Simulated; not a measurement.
# H2SNb2B2O8, a composed functional: a self-consistent calculation at fixed positions

Program: an electronic-structure code (development build), plane waves with its own PAW datasets. The cell is a stack of two films. It was generated, and needn't be a real material.

## Input

Lengths are in Å, energies in eV and positions fractional. Keys for the starting density, mixing and convergence are left out.

```yaml
crystal:
  lattice:
    - [4.836071, 0.086307, 0.004258]
    - [-2.333041, -4.15349, -0.078799]
    - [0.00853, 0.174121, 9.377944]
  atoms:
    - { symbol: H, position: [0.361693, 0.645786, 0.204403], spin: 0.0 }
    - { symbol: H, position: [0.685363, 0.312252, 0.063952], spin: 0.0 }
    - { symbol: S, position: [0.021206, 0.974382, 0.134421], spin: 0.0 }
    - { symbol: Nb, position: [0.954539, 0.521138, 0.478367], spin: 1.0 }
    - { symbol: Nb, position: [0.467996, 0.524408, 0.787017], spin: -1.0 }
    - { symbol: B, position: [0.966914, 0.029195, 0.78656], spin: 0.0 }
    - { symbol: B, position: [0.457493, 0.008317, 0.478266], spin: 0.0 }
    - { symbol: O, position: [0.869561, 0.756688, 0.674858], spin: 0.0 }
    - { symbol: O, position: [0.376494, 0.743257, 0.589675], spin: 0.0 }
    - { symbol: O, position: [0.691714, 0.927994, 0.890857], spin: 0.0 }
    - { symbol: O, position: [0.199413, 0.934236, 0.368015], spin: 0.0 }
    - { symbol: O, position: [0.552172, 0.278952, 0.589723], spin: 0.0 }
    - { symbol: O, position: [0.215725, 0.084319, 0.890493], spin: 0.0 }
    - { symbol: O, position: [0.72422, 0.103832, 0.377268], spin: 0.0 }
    - { symbol: O, position: [0.054772, 0.282185, 0.671932], spin: 0.0 }
kpoints:
  mp_grid: { grid: [4, 5, 2], shift: [0.5, 0.0, 0.5] }
magnetization:
  spin_polarized: true
scf:
  occupations: { method: fermi_dirac }
hamiltonian:
  pseudopotentials: { kind: paw }
  xc: { exchange: b88, correlation: pbe }
basis:
  ecutwfc: 420
```

## Result

- Free energy: -14928.0553 eV per cell, -995.2037 eV per atom (its zero depends on the PAW datasets)
- Energy extrapolated to zero smearing: -14928.0109 eV per cell
- Valence electrons: 88
- k-points at the start of the run: 20
- Spin: collinear
- Total spin moment of the cell: about -0.1 μB

Electrons near each atom are the smooth valence density's integral over a sphere (radii in Å: H 0.66, S 1.32, Nb 1.40, B 1.15, O 0.95). The spheres may overlap, only waves up to 11 Å⁻¹ are summed, and the values aren't ionic charges. The spin moments are the program's own, from other spheres that don't overlap.

| Atom | Electrons | Spin moment, μB |
|---|---|---|
| H 1 | 0.43 | 0.57 |
| H 2 | 0.42 | 0.57 |
| S 3 | 4.77 | -0.85 |
| Nb 4 | 11.69 | -0.01 |
| Nb 5 | 11.72 | -0.02 |
| B 6 | 4.76 | 0.00 |
| B 7 | 4.69 | -0.01 |
| O 8 | 5.82 | 0.00 |
| O 9 | 5.77 | 0.00 |
| O 10 | 5.77 | -0.01 |
| O 11 | 5.73 | -0.01 |
| O 12 | 5.82 | 0.00 |
| O 13 | 5.74 | -0.03 |
| O 14 | 5.79 | 0.00 |
| O 15 | 5.79 | 0.00 |

Long-wave Fourier components of the smooth valence density, as its integral over the cell times exp(-iG·r), in electrons:

| h k l | d, Å | Re | Im |
|---|---|---|---|
| 0 0 1 | 9.373 | -20.6 | 22.4 |
| 0 0 2 | 4.686 | 0.39 | 5.34 |
| 1 0 0 | 4.174 | 2.69 | 0.24 |
| 1 -1 0 | 4.163 | 3.25 | -1.08 |
| 0 1 0 | 4.109 | 5.56 | 1.27 |
| 1 0 -1 | 3.837 | -3.87 | 5.68 |
| 1 -1 1 | 3.834 | 13.1 | 21.1 |
| 0 1 -1 | 3.816 | 9.80 | 9.12 |
| 1 0 1 | 3.789 | -3.30 | -9.16 |
| 1 -1 -1 | 3.776 | 27.0 | -9.40 |
| 0 1 1 | 3.713 | 8.21 | -9.46 |
| 0 1 -2 | 3.148 | -0.28 | -12.5 |
| 1 -1 2 | 3.145 | -18.8 | -8.08 |
| 1 0 -2 | 3.143 | 2.47 | 4.54 |

This state isn't known to be the ground state.
